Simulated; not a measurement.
# Ni10Sm2, PBE +U: a self-consistent calculation at fixed positions

Program: an electronic-structure code (development build), plane waves with its own PAW datasets. The cell matches entry 1538093 of the Crystallography Open Database, at 1.038 times its volume per atom.

## Input

Lengths are in Å, energies in eV and positions fractional. Keys for the starting density, mixing and convergence are left out.

```yaml
crystal:
  lattice:
    - [9.97130404, 0.0, 0.0]
    - [-2.49282601, 4.31770223, 0.0]
    - [0.0, 0.0, 4.02375734]
  atoms:
    - { symbol: Ni, position: [0.16665, 0.6667, 0.0], spin: 2.0 }
    - { symbol: Ni, position: [0.66665, 0.6667, 0.0], spin: 2.0 }
    - { symbol: Ni, position: [0.3333, 0.3333, 0.0], spin: 2.0 }
    - { symbol: Ni, position: [0.8333, 0.3333, 0.0], spin: 2.0 }
    - { symbol: Sm, position: [0.0, 0.0, 0.0], spin: 5.0 }
    - { symbol: Sm, position: [0.5, 0.0, 0.0], spin: 5.0 }
    - { symbol: Ni, position: [0.25, 0.0, 0.5], spin: 2.0 }
    - { symbol: Ni, position: [0.75, 0.0, 0.5], spin: 2.0 }
    - { symbol: Ni, position: [0.25, 0.5, 0.5], spin: 2.0 }
    - { symbol: Ni, position: [0.75, 0.5, 0.5], spin: 2.0 }
    - { symbol: Ni, position: [0.0, 0.5, 0.5], spin: 2.0 }
    - { symbol: Ni, position: [0.5, 0.5, 0.5], spin: 2.0 }
kpoints:
  mp_grid: { grid: [2, 4, 5], shift: [0.5, 0.0, 0.0] }
magnetization:
  spin_polarized: true
scf:
  occupations: { method: fermi_dirac }
  lower_state_search: full
hamiltonian:
  pseudopotentials: { kind: paw }
  xc: pbe
  hubbard:
    projectors: atomic
    sites:
      - { species: Ni, l: d, u_eff: 6.93 }
      - { species: Sm, l: f, u_eff: 5.17 }
basis:
  ecutwfc: 420
```

## Result

- Free energy: -74864.0383 eV per cell, -6238.6699 eV per atom (its zero depends on the PAW datasets)
- Energy extrapolated to zero smearing: -74863.9661 eV per cell
- Valence electrons: 212
- k-points at the start of the run: 20 (the crystal's symmetry wasn't imposed)
- Spin: collinear

Electrons near each atom are the smooth valence density's integral over a sphere (radii in Å: Ni 1.38, Sm 1.40). The spheres may overlap, only waves up to 11 Å⁻¹ are summed, and the values aren't ionic charges. The spin moments are the program's own, from other spheres that don't overlap.

| Atom | Electrons | Spin moment, μB |
|---|---|---|
| Ni 1 | 17.76 | -0.96 |
| Ni 2 | 17.76 | -0.96 |
| Ni 3 | 17.76 | -0.96 |
| Ni 4 | 17.76 | -0.96 |
| Sm 5 | 13.90 | 5.78 |
| Sm 6 | 13.90 | 5.78 |
| Ni 7 | 17.84 | -0.93 |
| Ni 8 | 17.84 | -0.93 |
| Ni 9 | 17.84 | -0.93 |
| Ni 10 | 17.84 | -0.93 |
| Ni 11 | 17.83 | -0.95 |
| Ni 12 | 17.83 | -0.95 |

Long-wave Fourier components of the smooth valence density, as its integral over the cell times exp(-iG·r), in electrons:

| h k l | d, Å | Re | Im |
|---|---|---|---|
| 0 1 0 | 4.318 | -39.1 | 0.00 |
| 2 0 0 | 4.318 | -39.1 | -0.01 |
| 2 -1 0 | 4.318 | -39.1 | -0.01 |
| 0 0 1 | 4.024 | -8.35 | 0.00 |
| 0 1 1 | 2.944 | 17.3 | 0.00 |
| 0 1 -1 | 2.944 | 17.4 | 0.00 |
| 2 0 1 | 2.944 | 17.5 | -0.01 |
| 2 0 -1 | 2.944 | 17.5 | -0.01 |
| 2 -1 1 | 2.944 | 17.2 | -0.01 |
| 2 -1 -1 | 2.944 | 17.4 | -0.01 |
| 2 1 0 | 2.493 | 38.7 | 0.02 |
| 2 -2 0 | 2.493 | 39.3 | 0.02 |
| 4 -1 0 | 2.493 | 38.7 | 0.03 |
| 0 2 0 | 2.159 | 56.1 | 0.00 |

This state isn't known to be the ground state. An open f shell has many self-consistent states, and a run often ends in a higher one.
